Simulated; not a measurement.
# Y3Ag3Mg3, a composed functional: a self-consistent calculation at fixed positions

Program: an electronic-structure code (development build), plane waves with its own PAW datasets. The cell is a slab in vacuum. It was generated, and needn't be a real material.

## Input

Lengths are in Å, energies in eV and positions fractional. Keys for the starting density, mixing and convergence are left out.

```yaml
crystal:
  lattice:
    - [4.143574, 0.0, 0.0]
    - [-0.108343, 7.523431, 0.0]
    - [0.0, 0.0, 16.714233]
  atoms:
    - { symbol: "Y", position: [0.571856, 0.585447, 0.008772] }
    - { symbol: "Y", position: [0.571769, 0.729603, 0.241207] }
    - { symbol: "Y", position: [0.543697, 0.09456, 0.081674] }
    - { symbol: Ag, position: [0.123188, 0.869746, 0.36524] }
    - { symbol: Ag, position: [0.024544, 0.813436, 0.131261] }
    - { symbol: Ag, position: [0.619086, 0.321045, 0.250128] }
    - { symbol: Mg, position: [0.982204, 0.476605, 0.168264] }
    - { symbol: Mg, position: [0.019055, 0.125082, 0.255232] }
    - { symbol: Mg, position: [0.11047, 0.487306, 0.365168] }
kpoints:
  mp_grid: { grid: [4, 3, 1], shift: [0.0, 0.5, 0.0] }
magnetization:
  spin_polarized: false
scf:
  occupations: { method: fermi_dirac, width: 0.0181 }
  lower_state_search: "off"
hamiltonian:
  pseudopotentials: { kind: paw }
  xc: { exchange: r2scan, correlation: pbesol }
basis:
  ecutwfc: 500
```

## Result

- Free energy: -40216.6608 eV per cell, -4468.5179 eV per atom (its zero depends on the PAW datasets)
- Energy extrapolated to zero smearing: -40216.6564 eV per cell
- Valence electrons: 120
- k-points at the start of the run: 7
- Spin: not polarised

Electrons near each atom are the smooth valence density's integral over a sphere (radii in Å: Y 1.40, Ag 1.40, Mg 1.40). The spheres may overlap, only waves up to 11 Å⁻¹ are summed, and the values aren't ionic charges.

| Atom | Electrons |
|---|---|
| Y 1 | 8.61 |
| Y 2 | 8.86 |
| Y 3 | 8.65 |
| Ag 4 | 18.03 |
| Ag 5 | 18.25 |
| Ag 6 | 18.29 |
| Mg 7 | 9.21 |
| Mg 8 | 9.17 |
| Mg 9 | 8.71 |

Long-wave Fourier components of the smooth valence density, as the integral over the cell of the density times exp(-iG·r), in electrons:

| h k l | d, Å | Re | Im |
|---|---|---|---|
| 0 0 1 | 16.714 | 18.8 | -88.8 |
| 0 0 2 | 8.357 | -32.1 | -8.80 |
| 0 1 0 | 7.523 | -1.87 | 13.5 |
| 0 1 1 | 6.861 | 1.11 | 2.96 |
| 0 1 -1 | 6.861 | -7.66 | 3.35 |
| 0 1 2 | 5.591 | 3.05 | 12.0 |
| 0 1 -2 | 5.591 | 1.50 | 13.7 |
| 0 0 3 | 5.571 | 7.15 | -0.60 |
| 0 1 3 | 4.477 | 24.3 | -11.8 |
| 0 1 -3 | 4.477 | -24.5 | 12.8 |
| 0 0 4 | 4.179 | -7.70 | -3.73 |
| 1 0 0 | 4.143 | 17.9 | 0.23 |
| 1 0 1 | 4.021 | -8.07 | -3.68 |
| 1 0 -1 | 4.021 | -9.92 | 31.1 |

This state isn't known to be the ground state.
